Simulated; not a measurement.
# PbTiF6, PBE with spin-orbit coupling: a self-consistent calculation at fixed positions

Program: an electronic-structure code (development build), plane waves with its own PAW datasets. The cell is a known structure type with other elements put in, at an estimated volume. It was generated, and needn't be a real material.

## Input

Lengths are in Å, energies in eV and positions fractional. Keys for the starting density, mixing and convergence are left out.

```yaml
crystal:
  lattice:
    - [2.674035, 4.631563, 0.0]
    - [-2.674035, 4.631563, 0.0]
    - [0.0, -3.087705, 4.790342]
  atoms:
    - { symbol: Pb, position: [0.5, 0.5, 0.5] }
    - { symbol: Ti, position: [0.0, 0.0, 0.0], spin: 1, spin_axis: [0.0, -0.54178, 0.84052] }
    - { symbol: F, position: [0.239, 0.619, 0.76] }
    - { symbol: F, position: [0.902, 0.239, 0.76] }
    - { symbol: F, position: [0.619, 0.902, 0.76] }
    - { symbol: F, position: [0.761, 0.381, 0.24] }
    - { symbol: F, position: [0.098, 0.761, 0.24] }
    - { symbol: F, position: [0.381, 0.098, 0.24] }
kpoints:
  mp_grid: { grid: [4, 4, 4], shift: [0.0, 0.0, 0.5] }
magnetization:
  noncollinear: true
  spin_orbit: true
scf:
  occupations: { method: fermi_dirac }
hamiltonian:
  pseudopotentials: { kind: paw_fr }
  xc: pbe
basis:
  ecutwfc: 420
```

## Result

- Free energy: -19299.6180 eV per cell, -2412.4522 eV per atom (its zero depends on the PAW datasets)
- Energy extrapolated to zero smearing: -19299.6009 eV per cell
- Valence electrons: 68
- k-points at the start of the run: 32
- Spin: spinor wavefunctions, with every site's spin moment under 0.01 μB

Electrons near each atom are the smooth valence density's integral over a sphere (radii in Å: Pb 1.40, Ti 1.40, F 0.96). The spheres may overlap, only waves up to 11 Å⁻¹ are summed, and the values aren't ionic charges.

| Atom | Electrons |
|---|---|
| Pb 1 | 12.19 |
| Ti 2 | 11.10 |
| F 3 | 6.70 |
| F 4 | 6.70 |
| F 5 | 6.70 |
| F 6 | 6.70 |
| F 7 | 6.70 |
| F 8 | 6.70 |

Long-wave Fourier components of the smooth valence density, as its integral over the cell times exp(-iG·r), in electrons:

| h k l | d, Å | Re | Im |
|---|---|---|---|
| 0 0 1 | 4.790 | 1.21 | 0.00 |
| 0 1 0 | 4.408 | 0.80 | 0.00 |
| 1 0 0 | 4.408 | 0.80 | 0.00 |
| 1 1 -1 | 4.408 | 0.80 | 0.00 |
| 1 1 0 | 3.893 | 20.8 | 0.00 |
| 0 1 -1 | 3.893 | 20.8 | 0.00 |
| 1 0 -1 | 3.893 | 20.8 | 0.00 |
| 0 1 1 | 2.839 | 11.2 | 0.00 |
| 1 0 1 | 2.839 | 11.2 | 0.00 |
| 1 1 -2 | 2.839 | 11.2 | 0.00 |
| 1 -1 0 | 2.674 | -1.76 | 0.00 |
| 1 2 -1 | 2.674 | -1.76 | 0.00 |
| 2 1 -1 | 2.674 | -1.76 | 0.00 |
| 1 1 1 | 2.442 | -1.12 | 0.00 |

This state isn't known to be the ground state.
